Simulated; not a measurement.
# Br2TaIn, B3LYP: a self-consistent calculation at fixed positions

Program: an electronic-structure code (development build), plane waves with its own PAW datasets. The cell is a known structure type with other elements put in, then strained and with its atoms displaced. It was generated, and needn't be a real material.

## Input

Lengths are in Å, energies in eV and positions fractional. Keys for the starting density, mixing and convergence are left out.

```yaml
crystal:
  lattice:
    - [0.128632, 3.665867, 3.679424]
    - [3.735292, 0.04867, 3.759387]
    - [3.69023, 3.700768, 0.093732]
  atoms:
    - { symbol: Br, position: [0.204938, 0.270509, 0.236567] }
    - { symbol: Br, position: [0.787453, 0.778496, 0.689333] }
    - { symbol: Ta, position: [0.455482, 0.545181, 0.523643] }
    - { symbol: In, position: [0.001846, 0.085576, 0.919349] }
kpoints:
  mp_grid: { grid: [3, 3, 3], shift: [0, 0, 0] }
magnetization:
  spin_polarized: false
scf:
  occupations: { method: fermi_dirac, width: 0.0606 }
hamiltonian:
  pseudopotentials: { kind: paw }
  xc: b3lyp
basis:
  ecutwfc: 420
```

## Result

The hybrid ran on the mesh above. Its free energy and density were then corrected to a 4×4×4 mesh, by adding the change that a BLYP run showed between the two meshes.

- Free energy: -21141.5275 eV per cell, -5285.3819 eV per atom (its zero depends on the PAW datasets)
- Valence electrons: 40
- k-points at the start of the run: 14
- Spin: not polarised

Electrons near each atom are the smooth valence density's integral over a sphere (radii in Å: Br 1.40, Ta 1.40, In 1.40). The spheres may overlap, only waves up to 11 Å⁻¹ are summed, and the values aren't ionic charges.

| Atom | Electrons |
|---|---|
| Br 1 | 6.12 |
| Br 2 | 6.13 |
| Ta 3 | 10.81 |
| In 4 | 11.42 |

Long-wave Fourier components of the smooth valence density, as its integral over the cell times exp(-iG·r), in electrons:

| h k l | d, Å | Re | Im |
|---|---|---|---|
| 1 1 1 | 4.330 | -0.40 | 0.86 |
| 0 1 0 | 4.254 | -0.02 | -2.46 |
| 0 0 1 | 4.185 | -1.58 | 5.69 |
| 1 0 0 | 4.132 | 3.38 | -2.48 |
| 1 1 0 | 3.669 | 8.18 | -3.61 |
| 1 0 1 | 3.658 | 8.28 | 3.26 |
| 0 1 1 | 3.645 | 8.38 | -4.24 |
| 1 2 1 | 2.649 | 15.0 | -6.26 |
| 1 1 2 | 2.612 | 15.2 | 2.69 |
| 2 1 1 | 2.595 | 15.7 | 0.81 |
| 0 1 -1 | 2.587 | 12.4 | -7.87 |
| 1 -1 0 | 2.553 | 13.8 | 6.72 |
| 1 0 -1 | 2.527 | 13.7 | -1.70 |
| 2 2 1 | 2.247 | 1.36 | -2.38 |

This state isn't known to be the ground state.
